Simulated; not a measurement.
# LaRbO2, r2SCAN: a self-consistent calculation at fixed positions

Program: an electronic-structure code (development build), plane waves with its own PAW datasets. The cell is a known structure type with other elements put in, at an estimated volume, with no exact symmetry. It was generated, and needn't be a real material.

## Input

Lengths are in Å, energies in eV and positions fractional. Keys for the starting density, mixing and convergence are left out.

```yaml
crystal:
  lattice:
    - [3.69911028, -0.0065512, 0.05902895]
    - [-1.85522884, 3.14096573, 0.01610554]
    - [0.10713623, -1.99955767, 6.61175453]
  atoms:
    - { symbol: La, position: [0.540921, 0.01038, 0.493861] }
    - { symbol: Rb, position: [0.978152, 0.021903, 0.981509] }
    - { symbol: O, position: [0.272602, 0.44592, 0.658431] }
    - { symbol: O, position: [0.725346, 0.526049, 0.336029] }
kpoints:
  mp_grid: { grid: [6, 6, 3], shift: [0.5, 0.5, 0.5] }
magnetization:
  spin_polarized: false
scf:
  occupations: { method: cold, width: 0.0684 }
  lower_state_search: "off"
hamiltonian:
  pseudopotentials: { kind: paw }
  xc: r2scan
basis:
  ecutwfc: 500
```

## Result

- Free energy: -10685.2432 eV per cell, -2671.3108 eV per atom (its zero depends on the PAW datasets)
- Energy extrapolated to zero smearing: -10685.2432 eV per cell
- Valence electrons: 32
- k-points at the start of the run: 54
- Spin: not polarised

Electrons near each atom are the smooth valence density's integral over a sphere (radii in Å: La 1.40, Rb 1.40, O 0.95). The spheres may overlap, only waves up to 11 Å⁻¹ are summed, and the values aren't ionic charges.

| Atom | Electrons |
|---|---|
| La 1 | 8.49 |
| Rb 2 | 7.49 |
| O 3 | 5.71 |
| O 4 | 5.73 |

Long-wave Fourier components of the smooth valence density, as the integral over the cell of the density times exp(-iG·r), in electrons:

| h k l | d, Å | Re | Im |
|---|---|---|---|
| 0 0 1 | 6.638 | -7.58 | 0.42 |
| 0 0 2 | 3.319 | 4.90 | 1.27 |
| 1 0 0 | 3.160 | -1.30 | 1.73 |
| 1 -1 0 | 3.145 | 3.67 | 1.75 |
| 0 1 -1 | 3.085 | 2.78 | -0.44 |
| 1 -1 1 | 3.050 | -1.13 | 1.57 |
| 0 1 0 | 3.017 | -0.68 | -1.64 |
| 1 0 -1 | 2.993 | 1.00 | -1.02 |
| 1 0 1 | 2.732 | 14.9 | 0.35 |
| 1 -1 -1 | 2.671 | 11.7 | -0.68 |
| 0 1 -2 | 2.620 | 11.8 | -1.39 |
| 1 -1 2 | 2.506 | 5.08 | 1.62 |
| 0 1 1 | 2.499 | 5.95 | 0.60 |
| 1 0 -2 | 2.436 | 7.77 | 0.40 |

This state isn't known to be the ground state.
